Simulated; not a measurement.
# Na2LiHgF6, PBE: a self-consistent calculation at fixed positions

Program: an electronic-structure code (development build), plane waves with its own PAW datasets. The cell is a known structure type with other elements put in, then strained and with its atoms displaced. It was generated, and needn't be a real material.

## Input

Lengths are in Å, energies in eV and positions fractional. Keys for the starting density, mixing and convergence are left out.

```yaml
crystal:
  lattice:
    - [-0.018882, 3.643693, 3.695764]
    - [3.695858, 0.009532, 3.667351]
    - [3.70441, 3.623831, 0.00098]
  atoms:
    - { symbol: Na, position: [0.231266, 0.242498, 0.264568] }
    - { symbol: Na, position: [0.757812, 0.758184, 0.736758] }
    - { symbol: Li, position: [0.496263, 0.480315, 0.54301] }
    - { symbol: Hg, position: [0.004767, 0.009845, 0.014636] }
    - { symbol: F, position: [0.7694, 0.23703, 0.219158] }
    - { symbol: F, position: [0.227212, 0.750668, 0.248871] }
    - { symbol: F, position: [0.233986, 0.771593, 0.756923] }
    - { symbol: F, position: [0.76582, 0.221042, 0.767396] }
    - { symbol: F, position: [0.208976, 0.270376, 0.742194] }
    - { symbol: F, position: [0.748982, 0.771835, 0.218037] }
kpoints:
  mp_grid: { grid: [4, 4, 4], shift: [0.0, 0.5, 0.0] }
magnetization:
  spin_polarized: false
scf:
  occupations: { method: gaussian, width: 0.0256 }
  lower_state_search: "off"
hamiltonian:
  pseudopotentials: { kind: paw }
  xc: pbe
basis:
  ecutwfc: 420
```

## Result

- Free energy: -21828.0783 eV per cell, -2182.8078 eV per atom (its zero depends on the PAW datasets)
- Energy extrapolated to zero smearing: -21828.0773 eV per cell
- Valence electrons: 83
- k-points at the start of the run: 32
- Spin: not polarised

Electrons near each atom are the smooth valence density's integral over a sphere (radii in Å: Na 1.40, Li 1.40, Hg 1.40, F 0.96). The spheres may overlap, only waves up to 11 Å⁻¹ are summed, and the values aren't ionic charges.

| Atom | Electrons |
|---|---|
| Na 1 | 8.26 |
| Na 2 | 8.27 |
| Li 3 | 4.29 |
| Hg 4 | 22.90 |
| F 5 | 7.19 |
| F 6 | 7.08 |
| F 7 | 6.88 |
| F 8 | 6.96 |
| F 9 | 7.03 |
| F 10 | 6.91 |

Long-wave Fourier components of the smooth valence density, as its integral over the cell times exp(-iG·r), in electrons:

| h k l | d, Å | Re | Im |
|---|---|---|---|
| 1 0 0 | 4.267 | 18.8 | -0.26 |
| 1 1 1 | 4.238 | 15.3 | -2.27 |
| 0 0 1 | 4.236 | 14.9 | -0.61 |
| 0 1 0 | 4.223 | 16.3 | -1.08 |
| 0 1 1 | 3.709 | 14.4 | -2.57 |
| 1 1 0 | 3.681 | 14.1 | -0.57 |
| 1 0 1 | 3.629 | 13.7 | 1.54 |
| 1 0 -1 | 2.623 | 15.3 | 3.19 |
| 1 2 1 | 2.603 | 14.8 | -0.85 |
| 1 -1 0 | 2.598 | 15.2 | 3.74 |
| 2 1 1 | 2.595 | 15.3 | -4.84 |
| 1 1 2 | 2.591 | 14.6 | -2.08 |
| 0 1 -1 | 2.574 | 15.1 | 1.21 |
| 1 -1 -1 | 2.239 | 6.45 | 1.20 |

This state isn't known to be the ground state.
